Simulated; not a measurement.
# Sr4Na4Sb4, PBE: a self-consistent calculation at fixed positions

Program: an electronic-structure code (development build), plane waves with its own PAW datasets. The cell is a known structure type with other elements put in, then strained and with its atoms displaced. It was generated, and needn't be a real material.

## Input

Lengths are in Å, energies in eV and positions fractional. Keys for the starting density, mixing and convergence are left out.

```yaml
crystal:
  lattice:
    - [8.455381, 0.111567, 0.104598]
    - [0.066804, 5.091138, -0.014967]
    - [0.109944, -0.026273, 8.658287]
  atoms:
    - { symbol: Sr, position: [0.000807, 0.243016, 0.294107] }
    - { symbol: Sr, position: [0.494, 0.743977, 0.789933] }
    - { symbol: Sr, position: [0.512238, 0.259122, 0.194868] }
    - { symbol: Sr, position: [0.988934, 0.745335, 0.704324] }
    - { symbol: Na, position: [0.328074, 0.757599, 0.425121] }
    - { symbol: Na, position: [0.170601, 0.243395, 0.919731] }
    - { symbol: Na, position: [0.828363, 0.768335, 0.062785] }
    - { symbol: Na, position: [0.646612, 0.22642, 0.581487] }
    - { symbol: Sb, position: [0.27302, 0.278707, 0.597969] }
    - { symbol: Sb, position: [0.234008, 0.764045, 0.098127] }
    - { symbol: Sb, position: [0.779571, 0.222521, 0.900077] }
    - { symbol: Sb, position: [0.72409, 0.746311, 0.405119] }
kpoints:
  mp_grid: { grid: [2, 4, 2], shift: [0.0, 0.0, 0.5] }
magnetization:
  spin_polarized: false
scf:
  occupations: { method: methfessel_paxton, width: 0.1728 }
  lower_state_search: "off"
hamiltonian:
  pseudopotentials: { kind: paw }
  xc: pbe
basis:
  ecutwfc: 420
```

## Result

- Free energy: -46069.7512 eV per cell, -3839.1459 eV per atom (its zero depends on the PAW datasets)
- Energy extrapolated to zero smearing: -46069.7512 eV per cell
- Valence electrons: 136
- k-points at the start of the run: 8
- Spin: not polarised

Electrons near each atom are the smooth valence density's integral over a sphere (radii in Å: Sr 1.40, Na 1.40, Sb 1.40). The spheres may overlap, only waves up to 11 Å⁻¹ are summed, and the values aren't ionic charges.

| Atom | Electrons |
|---|---|
| Sr 1 | 7.97 |
| Sr 2 | 7.99 |
| Sr 3 | 7.98 |
| Sr 4 | 7.99 |
| Na 5 | 8.39 |
| Na 6 | 8.39 |
| Na 7 | 8.41 |
| Na 8 | 8.39 |
| Sb 9 | 13.20 |
| Sb 10 | 13.18 |
| Sb 11 | 13.21 |
| Sb 12 | 13.18 |

Long-wave Fourier components of the smooth valence density, as the integral over the cell of the density times exp(-iG·r), in electrons:

| h k l | d, Å | Re | Im |
|---|---|---|---|
| 0 0 1 | 8.656 | 0.30 | 1.73 |
| 1 0 0 | 8.451 | -1.36 | -0.02 |
| 1 0 1 | 6.125 | 11.8 | 0.98 |
| 1 0 -1 | 5.972 | 12.3 | 0.52 |
| 0 1 0 | 5.090 | 2.89 | 0.38 |
| 1 1 0 | 4.412 | 0.87 | 3.47 |
| 0 1 -1 | 4.400 | -11.2 | -0.03 |
| 0 1 1 | 4.375 | 19.1 | -1.27 |
| 0 0 2 | 4.328 | 11.5 | -0.52 |
| 1 -1 0 | 4.310 | 1.60 | 4.05 |
| 2 0 0 | 4.226 | -32.6 | 0.76 |
| 1 1 1 | 3.943 | 10.6 | -3.40 |
| 1 1 -1 | 3.919 | 18.3 | 0.66 |
| 1 0 2 | 3.892 | -20.0 | 3.04 |

This state isn't known to be the ground state.
